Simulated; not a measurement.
# Pd3In3Tb2Tm, PBE: a self-consistent calculation at fixed positions

Program: an electronic-structure code (development build), plane waves with its own PAW datasets. The cell is a crystal's, with a point defect. It was generated, and needn't be a real material.

## Input

Lengths are in Å, energies in eV and positions fractional. Keys for the starting density, mixing and convergence are left out.

```yaml
crystal:
  lattice:
    - [7.306559, 0.068708, 0.001651]
    - [-3.593777, 6.46736, -0.042839]
    - [0.000922, -0.027091, 4.154376]
  atoms:
    - { symbol: Pd, position: [0.954233, 0.970564, 0.493113] }
    - { symbol: In, position: [0.25407, 0.966817, 0.996084] }
    - { symbol: In, position: [0.742031, 0.708675, 0.03869] }
    - { symbol: In, position: [0.009447, 0.224045, 0.982224] }
    - { symbol: Pd, position: [0.318078, 0.693617, 0.020647] }
    - { symbol: Pd, position: [0.652126, 0.338025, 0.978537] }
    - { symbol: Tb, position: [0.527962, 0.015688, 0.479399] }
    - { symbol: Tm, position: [0.403199, 0.416277, 0.429817] }
    - { symbol: Tb, position: [0.986831, 0.632516, 0.558518] }
kpoints:
  mp_grid: { grid: [3, 3, 4], shift: [0.5, 0.0, 0.0] }
magnetization:
  spin_polarized: false
scf:
  occupations: { method: fermi_dirac }
  lower_state_search: "off"
hamiltonian:
  pseudopotentials: { kind: paw }
  xc: pbe
basis:
  ecutwfc: 420
```

## Result

- Free energy: -70504.1856 eV per cell, -7833.7984 eV per atom (its zero depends on the PAW datasets)
- Energy extrapolated to zero smearing: -70503.1671 eV per cell
- Valence electrons: 154
- k-points at the start of the run: 19
- Spin: not polarised

Electrons near each atom are the smooth valence density's integral over a sphere (radii in Å: Pd 1.40, In 1.40, Tb 1.40, Tm 1.40). The spheres may overlap, only waves up to 11 Å⁻¹ are summed, and the values aren't ionic charges.

| Atom | Electrons |
|---|---|
| Pd 1 | 17.44 |
| In 2 | 11.95 |
| In 3 | 11.74 |
| In 4 | 11.50 |
| Pd 5 | 17.52 |
| Pd 6 | 17.42 |
| Tb 7 | 16.99 |
| Tm 8 | 20.91 |
| Tb 9 | 17.03 |

Long-wave Fourier components of the smooth valence density, as its integral over the cell times exp(-iG·r), in electrons:

| h k l | d, Å | Re | Im |
|---|---|---|---|
| 0 1 0 | 6.500 | -0.73 | 6.86 |
| 1 0 0 | 6.420 | -6.93 | -5.15 |
| 1 -1 0 | 6.319 | 3.10 | -14.4 |
| 0 0 1 | 4.154 | -1.73 | -6.11 |
| 1 1 0 | 3.758 | 17.6 | 14.4 |
| 1 -2 0 | 3.697 | -8.89 | 14.4 |
| 2 -1 0 | 3.653 | 25.4 | 6.52 |
| 0 1 -1 | 3.521 | -6.56 | -1.34 |
| 1 0 -1 | 3.497 | 0.57 | -12.6 |
| 1 -1 1 | 3.482 | -8.26 | -8.84 |
| 0 1 1 | 3.480 | -8.97 | 1.73 |
| 1 0 1 | 3.478 | -8.90 | 12.4 |
| 1 -1 -1 | 3.460 | -20.5 | 11.8 |
| 0 2 0 | 3.250 | 8.37 | 3.83 |

This state isn't known to be the ground state.
